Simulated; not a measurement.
# Ba3In2Br2O5, r2SCAN: a self-consistent calculation at fixed positions

Program: an electronic-structure code (development build), plane waves with its own PAW datasets. The cell is a known structure type with other elements put in, at an estimated volume, with no exact symmetry. It was generated, and needn't be a real material.

## Input

Lengths are in Å, energies in eV and positions fractional. Keys for the starting density, mixing and convergence are left out.

```yaml
crystal:
  lattice:
    - [-0.09952209, 4.0322975, -0.03345968]
    - [4.27644837, -0.09952209, 0.00745429]
    - [2.0658148, 2.06805514, -12.82670795]
  atoms:
    - { symbol: Ba, position: [0.469928, 0.496595, 0.003088] }
    - { symbol: Ba, position: [0.344346, 0.330406, 0.309882] }
    - { symbol: Ba, position: [0.647502, 0.635455, 0.697262] }
    - { symbol: In, position: [0.078163, 0.084779, 0.838747] }
    - { symbol: In, position: [0.934188, 0.935104, 0.151852] }
    - { symbol: Br, position: [0.227804, 0.207611, 0.583759] }
    - { symbol: Br, position: [0.786834, 0.786176, 0.413713] }
    - { symbol: O, position: [0.615192, 0.077003, 0.822105] }
    - { symbol: O, position: [0.134616, 0.579994, 0.819491] }
    - { symbol: O, position: [0.407058, 0.925192, 0.171737] }
    - { symbol: O, position: [0.900644, 0.420396, 0.178524] }
    - { symbol: O, position: [0.989919, 0.986942, 0.999424] }
kpoints:
  mp_grid: { grid: [5, 4, 2], shift: [0.5, 0.5, 0.5] }
magnetization:
  spin_polarized: false
scf:
  occupations: { method: fermi_dirac, width: 0.0582 }
  lower_state_search: "off"
hamiltonian:
  pseudopotentials: { kind: paw }
  xc: r2scan
basis:
  ecutwfc: 500
```

## Result

- Free energy: -37560.2916 eV per cell, -3130.0243 eV per atom (its zero depends on the PAW datasets)
- Energy extrapolated to zero smearing: -37560.2916 eV per cell
- Valence electrons: 100
- k-points at the start of the run: 20
- Spin: not polarised

Electrons near each atom are the smooth valence density's integral over a sphere (radii in Å: Ba 1.40, In 1.40, Br 1.40, O 0.95). The spheres may overlap, only waves up to 11 Å⁻¹ are summed, and the values aren't ionic charges.

| Atom | Electrons |
|---|---|
| Ba 1 | 7.35 |
| Ba 2 | 7.43 |
| Ba 3 | 7.48 |
| In 4 | 11.94 |
| In 5 | 11.99 |
| Br 6 | 6.18 |
| Br 7 | 6.19 |
| O 8 | 5.79 |
| O 9 | 5.74 |
| O 10 | 5.77 |
| O 11 | 5.71 |
| O 12 | 5.79 |

Long-wave Fourier components of the smooth valence density, as its integral over the cell times exp(-iG·r), in electrons:

| h k l | d, Å | Re | Im |
|---|---|---|---|
| 0 0 1 | 12.812 | 21.6 | 0.43 |
| 0 0 2 | 6.406 | -15.2 | -0.55 |
| 0 0 3 | 4.271 | -18.6 | -3.38 |
| 0 1 0 | 4.216 | 12.6 | -1.41 |
| 0 1 1 | 4.213 | 12.6 | -0.50 |
| 1 0 1 | 3.990 | 13.1 | -1.36 |
| 1 0 0 | 3.970 | 11.5 | -1.76 |
| 0 1 -1 | 3.826 | 6.59 | 1.19 |
| 0 1 2 | 3.817 | 5.48 | 0.91 |
| 1 0 2 | 3.667 | 4.73 | -0.37 |
| 1 0 -1 | 3.621 | 5.64 | 0.08 |
| 0 1 -2 | 3.287 | -5.08 | 1.79 |
| 0 1 3 | 3.277 | -5.81 | 0.23 |
| 0 0 4 | 3.203 | -9.66 | -2.02 |

This state isn't known to be the ground state.
